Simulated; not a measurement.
# TiS2Li, a composed functional: a self-consistent calculation at fixed positions

Program: an electronic-structure code (development build), plane waves with its own PAW datasets. The cell is strained, with displaced atoms. It was generated, and needn't be a real material.

## Input

Lengths are in Å, energies in eV and positions fractional. Keys for the starting density, mixing and convergence are left out.

```yaml
crystal:
  lattice:
    - [1.668289, 2.819145, -0.060086]
    - [-1.765782, 2.875432, -0.003081]
    - [-0.101979, -0.065241, 6.360195]
  atoms:
    - { symbol: Ti, position: [0.953328, 0.995175, 0.994063], spin: 1.0 }
    - { symbol: S, position: [0.359423, 0.354319, 0.236415] }
    - { symbol: S, position: [0.651324, 0.676372, 0.762852] }
    - { symbol: Li, position: [0.016772, 0.97874, 0.493323] }
kpoints:
  mp_grid: { grid: [6, 6, 3], shift: [0, 0, 0] }
magnetization:
  spin_polarized: true
scf:
  occupations: { method: fermi_dirac }
hamiltonian:
  pseudopotentials: { kind: paw }
  xc:
    exchange: pbe
    correlation: pbe
    exx: [{ coeff: 0.297, omega: 0.701 }, { coeff: 0.14 }]
basis:
  ecutwfc: 420
```

## Result

- Free energy: -4515.2516 eV per cell, -1128.8129 eV per atom (its zero depends on the PAW datasets)
- Energy extrapolated to zero smearing: -4515.2508 eV per cell
- Valence electrons: 27
- k-points at the start of the run: 56
- Spin: collinear
- Total spin moment of the cell: about 1.0 μB

Electrons near each atom are the smooth valence density's integral over a sphere (radii in Å: Ti 1.40, S 1.32, Li 1.40). The spheres may overlap, only waves up to 11 Å⁻¹ are summed, and the values aren't ionic charges. The spin moments are the program's own, from other spheres that don't overlap.

| Atom | Electrons | Spin moment, μB |
|---|---|---|
| Ti 1 | 11.09 | 0.68 |
| S 2 | 5.52 | 0.00 |
| S 3 | 5.56 | 0.00 |
| Li 4 | 2.83 | 0.00 |

Long-wave Fourier components of the smooth valence density, as its integral over the cell times exp(-iG·r), in electrons:

| h k l | d, Å | Re | Im |
|---|---|---|---|
| 0 0 1 | 6.356 | 8.72 | 0.27 |
| 0 0 2 | 3.178 | 3.53 | 0.71 |
| 0 1 0 | 2.984 | 6.28 | 0.75 |
| 1 0 0 | 2.895 | 5.51 | 1.98 |
| 1 1 0 | 2.846 | 6.73 | 2.53 |
| 0 1 1 | 2.719 | 0.99 | 0.52 |
| 0 1 -1 | 2.683 | 8.31 | -0.55 |
| 1 0 -1 | 2.675 | 7.81 | 1.83 |
| 1 1 -1 | 2.619 | 0.60 | 2.41 |
| 1 0 1 | 2.597 | 1.00 | 2.32 |
| 1 1 1 | 2.576 | 7.73 | 1.67 |
| 0 1 2 | 2.194 | 7.64 | 0.82 |
| 1 0 -2 | 2.183 | 8.45 | 0.76 |
| 0 1 -2 | 2.157 | 8.28 | -0.32 |

This state isn't known to be the ground state.
